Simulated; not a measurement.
# Y2Rh6B2, LDA: a self-consistent calculation at fixed positions

Program: an electronic-structure code (development build), plane waves with its own PAW datasets. The cell is strained, with displaced atoms. It was generated, and needn't be a real material.

## Input

Lengths are in Å, energies in eV and positions fractional. Keys for the starting density, mixing and convergence are left out.

```yaml
crystal:
  lattice:
    - [8.291591, 0.038332, -0.11749]
    - [0.019166, 4.241496, -0.071526]
    - [-0.058745, -0.071526, 4.204783]
  atoms:
    - { symbol: "Y", position: [0.010825, 0.02333, 0.013843] }
    - { symbol: "Y", position: [0.507173, 0.023056, 0.992992] }
    - { symbol: Rh, position: [0.009734, 0.50823, 0.473772] }
    - { symbol: Rh, position: [0.51099, 0.48455, 0.510899] }
    - { symbol: Rh, position: [0.237224, 0.005431, 0.512675] }
    - { symbol: Rh, position: [0.749725, 0.009063, 0.513575] }
    - { symbol: Rh, position: [0.244925, 0.504836, 0.030348] }
    - { symbol: Rh, position: [0.751688, 0.501716, 0.003563] }
    - { symbol: B, position: [0.255565, 0.505962, 0.50154] }
    - { symbol: B, position: [0.734293, 0.529742, 0.471016] }
kpoints:
  mp_grid: { grid: [2, 4, 4], shift: [0.5, 0.0, 0.0] }
magnetization:
  spin_polarized: false
scf:
  occupations: { method: fermi_dirac }
  lower_state_search: "off"
hamiltonian:
  pseudopotentials: { kind: paw }
  xc: lda
basis:
  ecutwfc: 420
```

## Result

- Free energy: -45469.3167 eV per cell, -4546.9317 eV per atom (its zero depends on the PAW datasets)
- Energy extrapolated to zero smearing: -45469.1969 eV per cell
- Valence electrons: 130
- k-points at the start of the run: 16
- Spin: not polarised

Electrons near each atom are the smooth valence density's integral over a sphere (radii in Å: Y 1.40, Rh 1.40, B 1.15). The spheres may overlap, only waves up to 11 Å⁻¹ are summed, and the values aren't ionic charges.

| Atom | Electrons |
|---|---|
| Y 1 | 9.06 |
| Y 2 | 8.99 |
| Rh 3 | 16.45 |
| Rh 4 | 16.63 |
| Rh 5 | 16.45 |
| Rh 6 | 16.43 |
| Rh 7 | 16.50 |
| Rh 8 | 16.48 |
| B 9 | 3.43 |
| B 10 | 3.59 |

Long-wave Fourier components of the smooth valence density, as its integral over the cell times exp(-iG·r), in electrons:

| h k l | d, Å | Re | Im |
|---|---|---|---|
| 1 0 0 | 8.289 | 1.58 | -0.05 |
| 0 1 0 | 4.240 | -16.2 | -2.95 |
| 0 0 1 | 4.202 | -16.0 | -2.60 |
| 2 0 0 | 4.144 | -16.1 | -8.09 |
| 1 0 -1 | 3.791 | 2.00 | 3.76 |
| 1 1 0 | 3.788 | 1.02 | 1.61 |
| 1 -1 0 | 3.762 | 0.31 | -2.00 |
| 1 0 1 | 3.706 | -2.13 | -3.76 |
| 0 1 -1 | 3.036 | -8.72 | -5.14 |
| 2 0 -1 | 2.993 | -7.84 | 3.53 |
| 2 1 0 | 2.976 | -8.35 | -1.28 |
| 2 -1 0 | 2.951 | -7.85 | 2.27 |
| 0 1 1 | 2.935 | -8.04 | 5.09 |
| 2 0 1 | 2.910 | -8.19 | 2.58 |

This state isn't known to be the ground state.
